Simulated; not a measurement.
# Hg2Na, a composed functional: a self-consistent calculation at fixed positions

Program: an electronic-structure code (development build), plane waves with its own PAW datasets. The cell matches entry 2310236 of the Crystallography Open Database, at 1.022 times its volume per atom.

## Input

Lengths are in Å, energies in eV and positions fractional. Keys for the starting density, mixing and convergence are left out.

```yaml
crystal:
  lattice:
    - [2.532848, 4.387019, 0.0]
    - [-2.532848, 4.387019, 0.0]
    - [0.0, 0.0, 3.253971]
  atoms:
    - { symbol: Hg, position: [0.3333, 0.3334, 0.5] }
    - { symbol: Hg, position: [0.6666, 0.6667, 0.5] }
    - { symbol: Na, position: [0.0, 0.0, 0.0] }
kpoints:
  mp_grid: { grid: [4, 4, 6], shift: [0.0, 0.0, 0.0] }
magnetization:
  spin_polarized: false
scf:
  occupations: { method: fermi_dirac, width: 0.0447 }
  lower_state_search: "off"
hamiltonian:
  pseudopotentials: { kind: paw }
  xc: { exchange: r2scan, correlation: pbesol }
basis:
  ecutwfc: 500
```

## Result

- Free energy: -29175.2594 eV per cell, -9725.0865 eV per atom (its zero depends on the PAW datasets)
- Energy extrapolated to zero smearing: -29175.2553 eV per cell
- Valence electrons: 49
- k-points at the start of the run: 28
- Spin: not polarised

Electrons near each atom are the smooth valence density's integral over a sphere (radii in Å: Hg 1.40, Na 1.40). The spheres may overlap, only waves up to 11 Å⁻¹ are summed, and the values aren't ionic charges.

| Atom | Electrons |
|---|---|
| Hg 1 | 18.60 |
| Hg 2 | 18.60 |
| Na 3 | 8.24 |

Long-wave Fourier components of the smooth valence density, as its integral over the cell times exp(-iG·r), in electrons:

| h k l | d, Å | Re | Im |
|---|---|---|---|
| 0 1 0 | 4.387 | -8.34 | 0.01 |
| 1 0 0 | 4.387 | -8.34 | -0.01 |
| 1 1 0 | 4.387 | -8.33 | 0.00 |
| 0 0 1 | 3.254 | -19.8 | 0.00 |
| 0 1 1 | 2.614 | 17.3 | 0.00 |
| 0 1 -1 | 2.614 | 17.3 | 0.00 |
| 1 0 1 | 2.614 | 17.3 | 0.00 |
| 1 0 -1 | 2.614 | 17.3 | 0.00 |
| 1 1 1 | 2.614 | 17.2 | 0.00 |
| 1 1 -1 | 2.614 | 17.2 | 0.00 |
| 1 -1 0 | 2.533 | 27.4 | 0.01 |
| 1 2 0 | 2.533 | 27.4 | -0.01 |
| 2 1 0 | 2.533 | 27.4 | 0.01 |
| 0 2 0 | 2.193 | -3.22 | 0.01 |

This state isn't known to be the ground state.
